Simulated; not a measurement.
# Cs2Br6Ni2, r2SCAN: a self-consistent calculation at fixed positions

Program: an electronic-structure code (development build), plane waves with its own PAW datasets. The cell is a known structure type with other elements put in, at an estimated volume. It was generated, and needn't be a real material.

## Input

Lengths are in Å, energies in eV and positions fractional. Keys for the starting density, mixing and convergence are left out.

```yaml
crystal:
  lattice:
    - [7.74677616, 0.0, 0.0]
    - [-3.87338859, 6.70890903, 0.0]
    - [0.0, 0.0, 6.62826807]
  atoms:
    - { symbol: Cs, position: [0.6667, 0.3333, 0.25] }
    - { symbol: Cs, position: [0.3334, 0.6667, 0.75] }
    - { symbol: Br, position: [0.1667, 0.8333, 0.25] }
    - { symbol: Br, position: [0.3334, 0.1667, 0.75] }
    - { symbol: Br, position: [0.1667, 0.3334, 0.25] }
    - { symbol: Br, position: [0.8333, 0.1667, 0.75] }
    - { symbol: Br, position: [0.6666, 0.8333, 0.25] }
    - { symbol: Br, position: [0.8333, 0.6666, 0.75] }
    - { symbol: Ni, position: [0.0, 0.0, 0.0] }
    - { symbol: Ni, position: [0.0, 0.0, 0.5] }
kpoints:
  mp_grid: { grid: [3, 3, 3], shift: [0.0, 0.0, 0.0] }
magnetization:
  spin_polarized: false
scf:
  occupations: { method: fermi_dirac }
  lower_state_search: "off"
hamiltonian:
  pseudopotentials: { kind: paw }
  xc: r2scan
basis:
  ecutwfc: 500
```

## Result

- Free energy: -39828.6615 eV per cell, -3982.8662 eV per atom (its zero depends on the PAW datasets)
- Energy extrapolated to zero smearing: -39828.4431 eV per cell
- Valence electrons: 96
- k-points at the start of the run: 8
- Spin: not polarised

Electrons near each atom are the smooth valence density's integral over a sphere (radii in Å: Cs 1.40, Br 1.40, Ni 1.38). The spheres may overlap, only waves up to 11 Å⁻¹ are summed, and the values aren't ionic charges.

| Atom | Electrons |
|---|---|
| Cs 1 | 6.68 |
| Cs 2 | 6.68 |
| Br 3 | 6.02 |
| Br 4 | 6.02 |
| Br 5 | 6.02 |
| Br 6 | 6.02 |
| Br 7 | 6.02 |
| Br 8 | 6.02 |
| Ni 9 | 16.85 |
| Ni 10 | 16.85 |

Long-wave Fourier components of the smooth valence density, as its integral over the cell times exp(-iG·r), in electrons:

| h k l | d, Å | Re | Im |
|---|---|---|---|
| 0 1 0 | 6.709 | 32.5 | 0.00 |
| 1 0 0 | 6.709 | 32.5 | 0.00 |
| 1 -1 0 | 6.709 | 32.5 | 0.00 |
| 0 1 1 | 4.715 | -0.96 | 0.00 |
| 0 1 -1 | 4.715 | 0.96 | 0.00 |
| 1 0 1 | 4.715 | 0.96 | 0.00 |
| 1 0 -1 | 4.715 | -0.96 | 0.00 |
| 1 -1 1 | 4.715 | -0.96 | 0.00 |
| 1 -1 -1 | 4.715 | 0.96 | 0.00 |
| 1 1 0 | 3.873 | 30.2 | 0.00 |
| 1 -2 0 | 3.873 | 30.2 | 0.00 |
| 2 -1 0 | 3.873 | 30.2 | -0.01 |
| 0 2 0 | 3.354 | 14.3 | 0.00 |
| 2 0 0 | 3.354 | 14.3 | 0.00 |

This state isn't known to be the ground state.
